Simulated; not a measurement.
# Ba2LaOsO6, PBE: a self-consistent calculation at fixed positions

Program: an electronic-structure code (development build), plane waves with its own PAW datasets. The cell is a known structure type with other elements put in, then strained and with its atoms displaced. It was generated, and needn't be a real material.

## Input

Lengths are in Å, energies in eV and positions fractional. Keys for the starting density, mixing and convergence are left out.

```yaml
crystal:
  lattice:
    - [0.037177, 4.197431, 4.291823]
    - [4.159212, 0.067664, 4.261336]
    - [4.137018, 4.14475, 0.089858]
  atoms:
    - { symbol: Ba, position: [0.248331, 0.250792, 0.254847] }
    - { symbol: Ba, position: [0.740891, 0.747283, 0.760537] }
    - { symbol: La, position: [0.496334, 0.5024, 0.50243] }
    - { symbol: Os, position: [0.992895, 0.009063, 0.004269] }
    - { symbol: O, position: [0.767779, 0.224968, 0.227326] }
    - { symbol: O, position: [0.234306, 0.767288, 0.23901] }
    - { symbol: O, position: [0.236151, 0.774455, 0.758843] }
    - { symbol: O, position: [0.763708, 0.228879, 0.765468] }
    - { symbol: O, position: [0.235838, 0.22548, 0.776881] }
    - { symbol: O, position: [0.765089, 0.76343, 0.236922] }
kpoints:
  mp_grid: { grid: [4, 4, 4], shift: [0.0, 0.0, 0.0] }
magnetization:
  spin_polarized: false
scf:
  occupations: { method: tetrahedron }
  lower_state_search: "off"
hamiltonian:
  pseudopotentials: { kind: paw }
  xc: pbe
basis:
  ecutwfc: 420
```

## Result

- Free energy: -32946.0010 eV per cell, -3294.6001 eV per atom (its zero depends on the PAW datasets)
- Valence electrons: 83
- k-points at the start of the run: 36
- Spin: not polarised

Electrons near each atom are the smooth valence density's integral over a sphere (radii in Å: Ba 1.40, La 1.40, Os 1.40, O 0.95). The spheres may overlap, only waves up to 11 Å⁻¹ are summed, and the values aren't ionic charges.

| Atom | Electrons |
|---|---|
| Ba 1 | 7.38 |
| Ba 2 | 7.38 |
| La 3 | 8.80 |
| Os 4 | 15.83 |
| O 5 | 5.81 |
| O 6 | 5.75 |
| O 7 | 5.74 |
| O 8 | 5.75 |
| O 9 | 5.73 |
| O 10 | 5.71 |

Long-wave Fourier components of the smooth valence density, as its integral over the cell times exp(-iG·r), in electrons:

| h k l | d, Å | Re | Im |
|---|---|---|---|
| 1 1 1 | 4.884 | 8.55 | -0.34 |
| 1 0 0 | 4.826 | 7.90 | 0.33 |
| 0 1 0 | 4.780 | 9.26 | -0.47 |
| 0 0 1 | 4.747 | 8.66 | -0.23 |
| 1 1 0 | 4.230 | 17.7 | -0.78 |
| 1 0 1 | 4.136 | 17.5 | 0.33 |
| 0 1 1 | 4.129 | 17.7 | -1.24 |
| 2 1 1 | 3.001 | 11.0 | 0.51 |
| 1 2 1 | 2.976 | 11.2 | -1.30 |
| 1 0 -1 | 2.934 | 10.7 | 1.63 |
| 1 1 2 | 2.927 | 10.6 | -2.09 |
| 1 -1 0 | 2.917 | 10.6 | 1.04 |
| 0 1 -1 | 2.916 | 10.6 | -1.18 |
| 2 2 1 | 2.571 | 3.71 | -0.41 |

This state isn't known to be the ground state.
